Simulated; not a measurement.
# CoN6C6H3, PBE: a self-consistent calculation at fixed positions

Program: an electronic-structure code (development build), plane waves with its own PAW datasets. The cell matches entry 4124086 of the Crystallography Open Database, at 1.037 times its volume per atom.

## Input

Lengths are in Å, energies in eV and positions fractional. Keys for the starting density, mixing and convergence are left out.

```yaml
crystal:
  lattice:
    - [6.490839, 0.0, 0.0]
    - [-3.245419, 5.621233, 0.0]
    - [0.0, 0.0, 5.789208]
  atoms:
    - { symbol: Co, position: [0.0, 0.0, 0.0] }
    - { symbol: "N", position: [0.37647, 0.0, 0.32137] }
    - { symbol: "N", position: [0.0, 0.37647, 0.32137] }
    - { symbol: "N", position: [0.62353, 0.62353, 0.32137] }
    - { symbol: "N", position: [0.0, 0.62353, 0.67863] }
    - { symbol: "N", position: [0.62353, 0.0, 0.67863] }
    - { symbol: "N", position: [0.37647, 0.37647, 0.67863] }
    - { symbol: C, position: [0.23758, 0.0, 0.19419] }
    - { symbol: C, position: [0.0, 0.23758, 0.19419] }
    - { symbol: C, position: [0.76242, 0.76242, 0.19419] }
    - { symbol: C, position: [0.0, 0.76242, 0.80581] }
    - { symbol: C, position: [0.76242, 0.0, 0.80581] }
    - { symbol: C, position: [0.23758, 0.23758, 0.80581] }
    - { symbol: H, position: [0.5, 0.0, 0.5] }
    - { symbol: H, position: [0.0, 0.5, 0.5] }
    - { symbol: H, position: [0.5, 0.5, 0.5] }
kpoints:
  mp_grid: { grid: [3, 3, 3], shift: [0.0, 0.0, 0.0] }
magnetization:
  spin_polarized: false
scf:
  occupations: { method: fermi_dirac }
  lower_state_search: "off"
hamiltonian:
  pseudopotentials: { kind: paw }
  xc: pbe
basis:
  ecutwfc: 420
```

## Result

- Free energy: -8978.5195 eV per cell, -561.1575 eV per atom (its zero depends on the PAW datasets)
- Energy extrapolated to zero smearing: -8978.5195 eV per cell
- Valence electrons: 74
- k-points at the start of the run: 7
- Spin: not polarised

Electrons near each atom are the smooth valence density's integral over a sphere (radii in Å: Co 1.39, N 1.02, C 1.06, H 0.66). The spheres may overlap, only waves up to 11 Å⁻¹ are summed, and the values aren't ionic charges.

| Atom | Electrons |
|---|---|
| Co 1 | 18.21 |
| N 2 | 5.37 |
| N 3 | 5.37 |
| N 4 | 5.37 |
| N 5 | 5.37 |
| N 6 | 5.37 |
| N 7 | 5.37 |
| C 8 | 4.59 |
| C 9 | 4.59 |
| C 10 | 4.59 |
| C 11 | 4.59 |
| C 12 | 4.59 |
| C 13 | 4.59 |
| H 14 | 0.66 |
| H 15 | 0.66 |
| H 16 | 0.66 |

Long-wave Fourier components of the smooth valence density, as its integral over the cell times exp(-iG·r), in electrons:

| h k l | d, Å | Re | Im |
|---|---|---|---|
| 0 0 1 | 5.789 | 8.37 | 0.00 |
| 0 1 0 | 5.621 | 18.5 | 0.00 |
| 1 -1 0 | 5.621 | 18.5 | 0.00 |
| 1 0 0 | 5.621 | 18.5 | 0.00 |
| 0 1 1 | 4.033 | 18.6 | 0.00 |
| 0 1 -1 | 4.033 | 18.6 | 0.00 |
| 1 0 1 | 4.033 | 18.6 | 0.00 |
| 1 0 -1 | 4.033 | 18.6 | 0.00 |
| 1 -1 1 | 4.033 | 18.6 | 0.00 |
| 1 -1 -1 | 4.033 | 18.6 | 0.00 |
| 1 1 0 | 3.245 | -1.49 | 0.00 |
| 1 -2 0 | 3.245 | -1.49 | 0.00 |
| 2 -1 0 | 3.245 | -1.49 | 0.00 |
| 0 0 2 | 2.895 | -8.26 | 0.00 |

This state isn't known to be the ground state.
